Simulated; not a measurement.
# LiRhF6, a composed functional: a self-consistent calculation at fixed positions

Program: an electronic-structure code (development build), plane waves with its own PAW datasets. The cell is strained, with displaced atoms. It was generated, and needn't be a real material.

## Input

Lengths are in Å, energies in eV and positions fractional. Keys for the starting density, mixing and convergence are left out.

```yaml
crystal:
  lattice:
    - [2.575406, 4.441796, -0.013014]
    - [-2.592446, 4.451635, -0.004762]
    - [-0.001749, -2.973716, 4.599432]
  atoms:
    - { symbol: Li, position: [0.51932, 0.47547, 0.475405] }
    - { symbol: Rh, position: [0.033765, 0.998327, 0.993349] }
    - { symbol: F, position: [0.237973, 0.855536, 0.730334] }
    - { symbol: F, position: [0.640611, 0.237691, 0.762337] }
    - { symbol: F, position: [0.885769, 0.626831, 0.753349] }
    - { symbol: F, position: [0.737756, 0.111868, 0.23278] }
    - { symbol: F, position: [0.376975, 0.760126, 0.200504] }
    - { symbol: F, position: [0.136959, 0.275246, 0.206461] }
kpoints:
  mp_grid: { grid: [4, 4, 4], shift: [0.5, 0.5, 0.0] }
magnetization:
  spin_polarized: false
scf:
  occupations: { method: gaussian, width: 0.1005 }
  lower_state_search: "off"
hamiltonian:
  pseudopotentials: { kind: paw }
  xc: { exchange: { pbe: 0.81, rpw86: 0.19 }, correlation: pbesol }
basis:
  ecutwfc: 420
```

## Result

- Free energy: -11486.2752 eV per cell, -1435.7844 eV per atom (its zero depends on the PAW datasets)
- Energy extrapolated to zero smearing: -11486.2363 eV per cell
- Valence electrons: 62
- k-points at the start of the run: 32
- Spin: not polarised

Electrons near each atom are the smooth valence density's integral over a sphere (radii in Å: Li 1.40, Rh 1.40, F 0.96). The spheres may overlap, only waves up to 11 Å⁻¹ are summed, and the values aren't ionic charges.

| Atom | Electrons |
|---|---|
| Li 1 | 3.17 |
| Rh 2 | 18.50 |
| F 3 | 6.69 |
| F 4 | 6.65 |
| F 5 | 6.64 |
| F 6 | 6.62 |
| F 7 | 6.74 |
| F 8 | 7.13 |

Long-wave Fourier components of the smooth valence density, as the integral over the cell of the density times exp(-iG·r), in electrons:

| h k l | d, Å | Re | Im |
|---|---|---|---|
| 0 0 1 | 4.593 | 15.2 | 0.88 |
| 0 1 0 | 4.258 | 14.9 | -0.93 |
| 1 0 0 | 4.238 | 10.6 | -2.32 |
| 1 1 -1 | 4.237 | 13.9 | -4.64 |
| 1 0 -1 | 3.753 | 17.8 | -6.26 |
| 0 1 -1 | 3.752 | 20.5 | 2.69 |
| 1 1 0 | 3.729 | 19.4 | -3.75 |
| 0 1 1 | 2.731 | 5.23 | -3.48 |
| 1 1 -2 | 2.729 | 10.2 | -1.94 |
| 1 0 1 | 2.720 | 6.31 | -0.47 |
| 1 -1 0 | 2.584 | -1.54 | -3.02 |
| 1 2 -1 | 2.576 | -2.40 | -5.09 |
| 2 1 -1 | 2.567 | -4.69 | -5.25 |
| 1 0 -2 | 2.350 | 10.5 | -2.73 |

This state isn't known to be the ground state.
